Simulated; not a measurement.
# NaCd4W3, PBE: a self-consistent calculation at fixed positions

Program: an electronic-structure code (development build), plane waves with its own PAW datasets. The cell is a known structure type with other elements put in, then strained and with its atoms displaced. It was generated, and needn't be a real material.

## Input

Lengths are in Å, energies in eV and positions fractional. Keys for the starting density, mixing and convergence are left out.

```yaml
crystal:
  lattice:
    - [4.344355, 0.133291, -0.028128]
    - [-2.056744, 3.587144, 0.037479]
    - [-2.209899, 1.224532, 11.414192]
  atoms:
    - { symbol: Na, position: [0.504375, 0.496706, 0.503039] }
    - { symbol: Cd, position: [0.1007, 0.947241, 0.267403] }
    - { symbol: Cd, position: [0.937015, 0.094883, 0.73167] }
    - { symbol: Cd, position: [0.315068, 0.691188, 0.901268] }
    - { symbol: Cd, position: [0.703216, 0.300544, 0.094088] }
    - { symbol: W, position: [0.224956, 0.779997, 0.692111] }
    - { symbol: W, position: [0.783035, 0.233825, 0.317676] }
    - { symbol: W, position: [0.002523, 0.004703, 0.001331] }
kpoints:
  mp_grid: { grid: [5, 5, 2], shift: [0.5, 0.5, 0.0] }
magnetization:
  spin_polarized: false
scf:
  occupations: { method: fermi_dirac }
  lower_state_search: "off"
hamiltonian:
  pseudopotentials: { kind: paw }
  xc: pbe
basis:
  ecutwfc: 420
```

## Result

- Free energy: -65640.8421 eV per cell, -8205.1053 eV per atom (its zero depends on the PAW datasets)
- Energy extrapolated to zero smearing: -65640.6367 eV per cell
- Valence electrons: 131
- k-points at the start of the run: 26
- Spin: not polarised

Electrons near each atom are the smooth valence density's integral over a sphere (radii in Å: Na 1.40, Cd 1.40, W 1.40). The spheres may overlap, only waves up to 11 Å⁻¹ are summed, and the values aren't ionic charges.

| Atom | Electrons |
|---|---|
| Na 1 | 8.32 |
| Cd 2 | 19.21 |
| Cd 3 | 19.29 |
| Cd 4 | 19.21 |
| Cd 5 | 19.13 |
| W 6 | 12.54 |
| W 7 | 12.37 |
| W 8 | 12.27 |

Long-wave Fourier components of the smooth valence density, as its integral over the cell times exp(-iG·r), in electrons:

| h k l | d, Å | Re | Im |
|---|---|---|---|
| 0 0 1 | 11.391 | 21.9 | 0.82 |
| 0 0 2 | 5.695 | -18.8 | 0.65 |
| 1 0 0 | 3.809 | 21.2 | -2.59 |
| 0 0 3 | 3.797 | 21.4 | -1.62 |
| 1 0 -1 | 3.746 | -14.5 | 0.12 |
| 0 1 0 | 3.623 | 20.5 | -4.30 |
| 1 -1 -1 | 3.617 | 17.5 | 1.52 |
| 0 1 1 | 3.578 | -15.1 | -1.41 |
| 1 -1 0 | 3.538 | -6.75 | 1.61 |
| 1 0 1 | 3.492 | 19.9 | 0.38 |
| 1 -1 -2 | 3.363 | 18.1 | 0.13 |
| 1 0 -2 | 3.352 | -45.6 | 6.22 |
| 0 1 -1 | 3.339 | 20.9 | 2.12 |
| 0 1 2 | 3.237 | -44.9 | 0.65 |

This state isn't known to be the ground state.
